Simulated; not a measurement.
# Hf3Sb2, PBE: a self-consistent calculation at fixed positions

Program: an electronic-structure code (development build), plane waves with its own PAW datasets. The cell is a known structure type with other elements put in, then strained and with its atoms displaced. It was generated, and needn't be a real material.

## Input

Lengths are in Å, energies in eV and positions fractional. Keys for the starting density, mixing and convergence are left out.

```yaml
crystal:
  lattice:
    - [2.385119, 4.071751, -0.082859]
    - [-2.419903, 4.091834, -0.17722]
    - [0.149166, -0.237368, 7.545653]
  atoms:
    - { symbol: Hf, position: [0.972557, 0.036613, 0.978419] }
    - { symbol: Sb, position: [0.333521, 0.343524, 0.237104] }
    - { symbol: Sb, position: [0.647757, 0.660331, 0.754657] }
    - { symbol: Hf, position: [0.368285, 0.27164, 0.647158] }
    - { symbol: Hf, position: [0.634025, 0.707669, 0.381711] }
kpoints:
  mp_grid: { grid: [4, 4, 3], shift: [0.5, 0.5, 0.5] }
magnetization:
  spin_polarized: false
scf:
  occupations: { method: methfessel_paxton, width: 0.0383 }
  lower_state_search: "off"
hamiltonian:
  pseudopotentials: { kind: paw }
  xc: pbe
basis:
  ecutwfc: 420
```

## Result

- Free energy: -60131.9521 eV per cell, -12026.3904 eV per atom (its zero depends on the PAW datasets)
- Energy extrapolated to zero smearing: -60131.9521 eV per cell
- Valence electrons: 108
- k-points at the start of the run: 24
- Spin: not polarised

Electrons near each atom are the smooth valence density's integral over a sphere (radii in Å: Hf 1.40, Sb 1.40). The spheres may overlap, only waves up to 11 Å⁻¹ are summed, and the values aren't ionic charges.

| Atom | Electrons |
|---|---|
| Hf 1 | 23.58 |
| Sb 2 | 13.18 |
| Sb 3 | 13.32 |
| Hf 4 | 23.92 |
| Hf 5 | 23.87 |

Long-wave Fourier components of the smooth valence density, as its integral over the cell times exp(-iG·r), in electrons:

| h k l | d, Å | Re | Im |
|---|---|---|---|
| 0 0 1 | 7.530 | -6.96 | 6.24 |
| 0 1 0 | 4.149 | -0.26 | -5.13 |
| 1 0 0 | 4.126 | -19.7 | 3.00 |
| 1 1 0 | 4.076 | -12.7 | -2.97 |
| 0 0 2 | 3.765 | -5.55 | 4.87 |
| 0 1 -1 | 3.740 | 12.0 | -11.3 |
| 1 1 -1 | 3.683 | 38.0 | 1.61 |
| 1 0 1 | 3.621 | 39.2 | 0.55 |
| 1 0 -1 | 3.616 | 31.9 | 0.98 |
| 0 1 1 | 3.537 | 34.1 | -2.87 |
| 1 1 1 | 3.493 | 29.0 | 2.99 |
| 0 1 -2 | 2.884 | 58.0 | -0.54 |
| 1 1 -2 | 2.857 | -3.43 | -11.4 |
| 1 0 2 | 2.783 | 0.62 | 12.1 |

This state isn't known to be the ground state.
